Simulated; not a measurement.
# Na4SbP2, PBE: a self-consistent calculation at fixed positions

Program: an electronic-structure code (development build), plane waves with its own PAW datasets. The cell is a known structure type with other elements put in, then strained and with its atoms displaced. It was generated, and needn't be a real material.

## Input

Lengths are in Å, energies in eV and positions fractional. Keys for the starting density, mixing and convergence are left out.

```yaml
crystal:
  lattice:
    - [5.055324, 0.015887, 0.002353]
    - [-2.513903, 4.35571, -0.007764]
    - [-0.005186, -2.921982, 8.514304]
  atoms:
    - { symbol: Na, position: [0.213591, 0.435511, 0.643387] }
    - { symbol: Na, position: [0.81141, 0.580803, 0.352725] }
    - { symbol: Sb, position: [0.003554, 0.969597, 0.998876] }
    - { symbol: P, position: [0.10814, 0.140515, 0.271293] }
    - { symbol: P, position: [0.916843, 0.844795, 0.734348] }
    - { symbol: Na, position: [0.407443, 0.77488, 0.216594] }
    - { symbol: Na, position: [0.586035, 0.202754, 0.785171] }
kpoints:
  mp_grid: { grid: [4, 4, 2], shift: [0.0, 0.0, 0.0] }
magnetization:
  spin_polarized: false
scf:
  occupations: { method: fermi_dirac }
  lower_state_search: "off"
hamiltonian:
  pseudopotentials: { kind: paw }
  xc: pbe
basis:
  ecutwfc: 420
```

## Result

- Free energy: -13941.6604 eV per cell, -1991.6658 eV per atom (its zero depends on the PAW datasets)
- Energy extrapolated to zero smearing: -13941.5974 eV per cell
- Valence electrons: 61
- k-points at the start of the run: 20
- Spin: not polarised

Electrons near each atom are the smooth valence density's integral over a sphere (radii in Å: Na 1.40, Sb 1.40, P 1.39). The spheres may overlap, only waves up to 11 Å⁻¹ are summed, and the values aren't ionic charges.

| Atom | Electrons |
|---|---|
| Na 1 | 8.25 |
| Na 2 | 8.27 |
| Sb 3 | 13.34 |
| P 4 | 4.51 |
| P 5 | 4.55 |
| Na 6 | 8.27 |
| Na 7 | 8.27 |

Long-wave Fourier components of the smooth valence density, as its integral over the cell times exp(-iG·r), in electrons:

| h k l | d, Å | Re | Im |
|---|---|---|---|
| 0 0 1 | 8.510 | 6.06 | -0.03 |
| 1 0 0 | 4.322 | 8.33 | -1.28 |
| 0 1 -1 | 4.303 | 5.10 | 1.17 |
| 1 -1 0 | 4.298 | 8.56 | -2.68 |
| 0 0 2 | 4.255 | -12.2 | 0.44 |
| 1 0 -1 | 4.149 | 5.01 | 0.91 |
| 1 -1 1 | 4.131 | 7.04 | -2.72 |
| 0 1 0 | 4.125 | 4.45 | 3.20 |
| 1 0 1 | 3.614 | 4.89 | -0.48 |
| 0 1 -2 | 3.607 | 6.63 | 0.11 |
| 1 -1 -1 | 3.598 | 5.56 | -1.88 |
| 1 0 -2 | 3.328 | 30.7 | -0.92 |
| 1 -1 2 | 3.321 | 30.6 | -2.02 |
| 0 1 1 | 3.312 | 31.7 | 2.23 |

This state isn't known to be the ground state.
